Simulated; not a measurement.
# K2CoClO2, BLYP: a self-consistent calculation at fixed positions

Program: an electronic-structure code (development build), plane waves with its own PAW datasets. The cell is a known structure type with other elements put in, then strained and with its atoms displaced. It was generated, and needn't be a real material.

## Input

Lengths are in Å, energies in eV and positions fractional. Keys for the starting density, mixing and convergence are left out.

```yaml
crystal:
  lattice:
    - [2.129398, 3.642693, 0.017003]
    - [-2.084036, 3.616503, 0.018655]
    - [-0.018811, -2.373752, 9.412888]
  atoms:
    - { symbol: K, position: [0.195828, 0.246721, 0.751791] }
    - { symbol: K, position: [0.694626, 0.776095, 0.232058] }
    - { symbol: Co, position: [0.538657, 0.458253, 0.510004] }
    - { symbol: Cl, position: [0.032475, 0.963916, 0.998617] }
    - { symbol: O, position: [0.48176, 0.410634, 0.316046] }
    - { symbol: O, position: [0.573659, 0.562093, 0.697082] }
kpoints:
  mp_grid: { grid: [5, 5, 2], shift: [0.0, 0.5, 0.0] }
magnetization:
  spin_polarized: false
scf:
  occupations: { method: fermi_dirac, width: 0.0205 }
  lower_state_search: "off"
hamiltonian:
  pseudopotentials: { kind: paw }
  xc: blyp
basis:
  ecutwfc: 420
```

## Result

- Free energy: -10445.2746 eV per cell, -1740.8791 eV per atom (its zero depends on the PAW datasets)
- Energy extrapolated to zero smearing: -10445.2717 eV per cell
- Valence electrons: 54
- k-points at the start of the run: 26
- Spin: not polarised

Electrons near each atom are the smooth valence density's integral over a sphere (radii in Å: K 1.40, Co 1.39, Cl 1.28, O 0.95). The spheres may overlap, only waves up to 11 Å⁻¹ are summed, and the values aren't ionic charges.

| Atom | Electrons |
|---|---|
| K 1 | 7.94 |
| K 2 | 7.91 |
| Co 3 | 16.98 |
| Cl 4 | 6.13 |
| O 5 | 5.48 |
| O 6 | 5.52 |

Long-wave Fourier components of the smooth valence density, as its integral over the cell times exp(-iG·r), in electrons:

| h k l | d, Å | Re | Im |
|---|---|---|---|
| 0 0 1 | 9.424 | -12.8 | 1.31 |
| 0 0 2 | 4.712 | -1.24 | -2.46 |
| 1 0 0 | 3.635 | -18.2 | 3.98 |
| 0 1 0 | 3.597 | -16.4 | -3.33 |
| 1 1 -1 | 3.595 | -19.7 | -0.99 |
| 1 0 -1 | 3.543 | 12.3 | -7.44 |
| 1 1 0 | 3.524 | 13.6 | -3.36 |
| 0 1 -1 | 3.506 | 12.8 | 7.49 |
| 1 0 1 | 3.258 | 27.0 | -0.68 |
| 0 1 1 | 3.232 | 26.3 | 3.22 |
| 1 1 -2 | 3.216 | 26.4 | 3.67 |
| 0 0 3 | 3.142 | -2.59 | 1.21 |
| 1 0 -2 | 3.069 | -5.55 | -0.05 |
| 1 1 1 | 3.068 | -5.23 | 0.30 |

This state isn't known to be the ground state.
